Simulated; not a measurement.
# Cr2F8Sr2, PBEsol: a self-consistent calculation at fixed positions

Program: an electronic-structure code (development build), plane waves with its own PAW datasets. The cell is strained, with displaced atoms. It was generated, and needn't be a real material.

## Input

Lengths are in Å, energies in eV and positions fractional. Keys for the starting density, mixing and convergence are left out.

```yaml
crystal:
  lattice:
    - [-0.012176, 5.753731, 0.010965]
    - [5.88608, -0.012176, -0.023897]
    - [2.959952, 2.860224, -5.626833]
  atoms:
    - { symbol: Cr, position: [0.985662, 0.991119, 0.998714] }
    - { symbol: Cr, position: [0.491967, 0.50611, 0.004165] }
    - { symbol: F, position: [0.438038, 0.448242, 0.748922] }
    - { symbol: F, position: [0.555333, 0.185511, 0.247631] }
    - { symbol: F, position: [0.794465, 0.793075, 0.759132] }
    - { symbol: F, position: [0.199876, 0.556954, 0.253408] }
    - { symbol: F, position: [0.934521, 0.3012, 0.74137] }
    - { symbol: F, position: [0.046813, 0.05554, 0.251708] }
    - { symbol: F, position: [0.308343, 0.961785, 0.728962] }
    - { symbol: F, position: [0.707601, 0.712299, 0.226588] }
    - { symbol: Sr, position: [0.761818, 0.238114, 0.493739] }
    - { symbol: Sr, position: [0.24885, 0.765803, 0.501572] }
kpoints:
  mp_grid: { grid: [4, 4, 3], shift: [0.5, 0.0, 0.0] }
magnetization:
  spin_polarized: false
scf:
  occupations: { method: fermi_dirac }
  lower_state_search: "off"
hamiltonian:
  pseudopotentials: { kind: paw }
  xc: pbesol
basis:
  ecutwfc: 420
```

## Result

- Free energy: -20093.4843 eV per cell, -1674.4570 eV per atom (its zero depends on the PAW datasets)
- Energy extrapolated to zero smearing: -20093.1560 eV per cell
- Valence electrons: 104
- k-points at the start of the run: 24
- Spin: not polarised

Electrons near each atom are the smooth valence density's integral over a sphere (radii in Å: Cr 1.40, F 0.96, Sr 1.40). The spheres may overlap, only waves up to 11 Å⁻¹ are summed, and the values aren't ionic charges.

| Atom | Electrons |
|---|---|
| Cr 1 | 13.29 |
| Cr 2 | 13.20 |
| F 3 | 6.67 |
| F 4 | 6.68 |
| F 5 | 6.70 |
| F 6 | 6.69 |
| F 7 | 6.68 |
| F 8 | 6.68 |
| F 9 | 6.69 |
| F 10 | 6.71 |
| Sr 11 | 8.01 |
| Sr 12 | 8.01 |

Long-wave Fourier components of the smooth valence density, as its integral over the cell times exp(-iG·r), in electrons:

| h k l | d, Å | Re | Im |
|---|---|---|---|
| 0 0 1 | 5.620 | 9.11 | -0.41 |
| 0 1 1 | 5.232 | -1.54 | 1.50 |
| 0 1 0 | 5.197 | 2.15 | 1.01 |
| 1 0 0 | 5.130 | 0.36 | 1.15 |
| 1 0 1 | 5.114 | -0.61 | 1.99 |
| 1 -1 0 | 4.123 | 18.3 | 2.32 |
| 1 1 1 | 4.106 | 18.9 | 2.46 |
| 1 -1 -1 | 3.338 | 30.9 | 0.80 |
| 1 1 2 | 3.320 | 27.7 | 1.20 |
| 1 -1 1 | 3.311 | 32.6 | 1.70 |
| 1 1 0 | 3.311 | 28.7 | 1.70 |
| 0 1 2 | 3.172 | 1.23 | 1.16 |
| 0 1 -1 | 3.149 | -1.90 | 2.91 |
| 1 0 -1 | 3.145 | -0.93 | 2.85 |

This state isn't known to be the ground state.
